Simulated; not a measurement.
# Sc4F4Se4, PBE: a self-consistent calculation at fixed positions

Program: an electronic-structure code (development build), plane waves with its own PAW datasets. The cell is a known structure type with other elements put in, then strained and with its atoms displaced. It was generated, and needn't be a real material.

## Input

Lengths are in Å, energies in eV and positions fractional. Keys for the starting density, mixing and convergence are left out.

```yaml
crystal:
  lattice:
    - [5.900382, -0.074709, 0.014016]
    - [-0.07442, 5.781617, 0.037717]
    - [-0.995702, 0.050692, 5.770646]
  atoms:
    - { symbol: Sc, position: [0.31818, 0.032721, 0.215859] }
    - { symbol: Sc, position: [0.701638, 0.529954, 0.292092] }
    - { symbol: Sc, position: [0.696489, 0.960758, 0.790337] }
    - { symbol: Sc, position: [0.305285, 0.473855, 0.708914] }
    - { symbol: F, position: [0.463248, 0.749837, 0.475318] }
    - { symbol: F, position: [0.548123, 0.260142, 0.022778] }
    - { symbol: F, position: [0.552185, 0.243603, 0.513952] }
    - { symbol: F, position: [0.451058, 0.746803, 0.989499] }
    - { symbol: Se, position: [0.044088, 0.322836, 0.33762] }
    - { symbol: Se, position: [0.948774, 0.828741, 0.162016] }
    - { symbol: Se, position: [0.945548, 0.689354, 0.660892] }
    - { symbol: Se, position: [0.054802, 0.17777, 0.841633] }
kpoints:
  mp_grid: { grid: [3, 3, 3], shift: [0.5, 0.0, 0.5] }
magnetization:
  spin_polarized: false
scf:
  occupations: { method: fermi_dirac }
  lower_state_search: "off"
hamiltonian:
  pseudopotentials: { kind: paw }
  xc: pbe
basis:
  ecutwfc: 420
```

## Result

- Free energy: -33666.8355 eV per cell, -2805.5696 eV per atom (its zero depends on the PAW datasets)
- Energy extrapolated to zero smearing: -33666.7832 eV per cell
- Valence electrons: 136
- k-points at the start of the run: 14
- Spin: not polarised

Electrons near each atom are the smooth valence density's integral over a sphere (radii in Å: Sc 1.40, F 0.96, Se 1.40). The spheres may overlap, only waves up to 11 Å⁻¹ are summed, and the values aren't ionic charges.

| Atom | Electrons |
|---|---|
| Sc 1 | 9.70 |
| Sc 2 | 9.86 |
| Sc 3 | 9.81 |
| Sc 4 | 9.72 |
| F 5 | 6.71 |
| F 6 | 6.71 |
| F 7 | 6.70 |
| F 8 | 6.71 |
| Se 9 | 15.33 |
| Se 10 | 15.37 |
| Se 11 | 15.35 |
| Se 12 | 15.34 |

Long-wave Fourier components of the smooth valence density, as its integral over the cell times exp(-iG·r), in electrons:

| h k l | d, Å | Re | Im |
|---|---|---|---|
| 1 0 0 | 5.816 | 17.0 | 1.64 |
| 0 1 0 | 5.780 | 0.91 | 0.77 |
| 0 0 1 | 5.773 | -0.23 | -1.26 |
| 1 0 -1 | 4.490 | -0.60 | -1.83 |
| 1 -1 0 | 4.147 | 14.3 | 0.23 |
| 0 1 1 | 4.112 | 17.5 | -0.22 |
| 0 1 -1 | 4.058 | 19.8 | -0.70 |
| 1 1 0 | 4.053 | -12.9 | -0.01 |
| 1 0 1 | 3.792 | 0.73 | -0.32 |
| 1 -1 -1 | 3.595 | 28.5 | -1.84 |
| 1 1 -1 | 3.499 | 29.0 | -0.14 |
| 1 -1 1 | 3.180 | -9.61 | 2.77 |
| 1 1 1 | 3.161 | -10.5 | -0.17 |
| 2 0 0 | 2.908 | 32.9 | 1.17 |

This state isn't known to be the ground state.
